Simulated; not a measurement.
# Cr3S4, a composed functional: a self-consistent calculation at fixed positions

Program: an electronic-structure code (development build), plane waves with its own PAW datasets. The cell is strained, with displaced atoms. It was generated, and needn't be a real material. It carries a charge of -1 e.

## Input

Lengths are in Å, energies in eV and positions fractional. Keys for the starting density, mixing and convergence are left out.

```yaml
crystal:
  lattice:
    - [-0.038826, 3.347274, 0.037972]
    - [2.961387, -1.641803, 5.595598]
    - [5.896698, -0.064491, 0.147964]
  atoms:
    - { symbol: Cr, position: [0.997797, 0.008255, 0.990997] }
    - { symbol: Cr, position: [0.262773, 0.532047, 0.72718] }
    - { symbol: Cr, position: [0.740868, 0.470197, 0.280121] }
    - { symbol: S, position: [0.386509, 0.723427, 0.994676] }
    - { symbol: S, position: [0.626365, 0.251428, 0.016837] }
    - { symbol: S, position: [0.882239, 0.76266, 0.453596] }
    - { symbol: S, position: [0.138226, 0.244176, 0.562185] }
kpoints:
  mp_grid: { grid: [6, 3, 4], shift: [0.5, 0.0, 0.0] }
magnetization:
  spin_polarized: false
scf:
  occupations: { method: fermi_dirac, width: 0.0245 }
  lower_state_search: "off"
hamiltonian:
  pseudopotentials: { kind: paw }
  xc: { exchange: r2scan, correlation: pbe }
total_charge: -1
basis:
  ecutwfc: 500
```

## Result

- Free energy: -13762.0381 eV per cell, -1966.0054 eV per atom (its zero depends on the PAW datasets)
- Energy extrapolated to zero smearing: -13762.0273 eV per cell
- Valence electrons: 67
- k-points at the start of the run: 36
- Spin: not polarised

Electrons near each atom are the smooth valence density's integral over a sphere (radii in Å: Cr 1.40, S 1.32). The spheres may overlap, only waves up to 11 Å⁻¹ are summed, and the values aren't ionic charges.

| Atom | Electrons |
|---|---|
| Cr 1 | 13.83 |
| Cr 2 | 13.73 |
| Cr 3 | 13.71 |
| S 4 | 5.70 |
| S 5 | 5.69 |
| S 6 | 5.63 |
| S 7 | 5.71 |

Long-wave Fourier components of the smooth valence density, as the integral over the cell of the density times exp(-iG·r), in electrons:

| h k l | d, Å | Re | Im |
|---|---|---|---|
| 0 1 0 | 5.538 | -12.0 | -0.55 |
| 0 1 1 | 5.258 | 12.5 | -0.18 |
| 0 0 1 | 5.153 | 8.43 | 0.88 |
| 1 0 0 | 3.224 | 8.23 | 0.07 |
| 1 -1 0 | 3.182 | 8.11 | 0.92 |
| 0 2 1 | 3.164 | 14.0 | -1.84 |
| 0 1 -1 | 3.095 | 14.1 | -1.03 |
| 0 1 2 | 2.948 | 23.4 | -0.04 |
| 1 -1 -1 | 2.939 | 22.4 | 0.67 |
| 1 0 1 | 2.882 | 22.0 | 0.52 |
| 0 2 0 | 2.769 | 16.3 | -1.75 |
| 0 2 2 | 2.629 | -15.7 | 1.24 |
| 1 0 -1 | 2.605 | -14.6 | -0.51 |
| 1 1 1 | 2.591 | -1.79 | 0.38 |

This state isn't known to be the ground state. Spin polarisation was switched off, and a magnetic state may lie much lower.
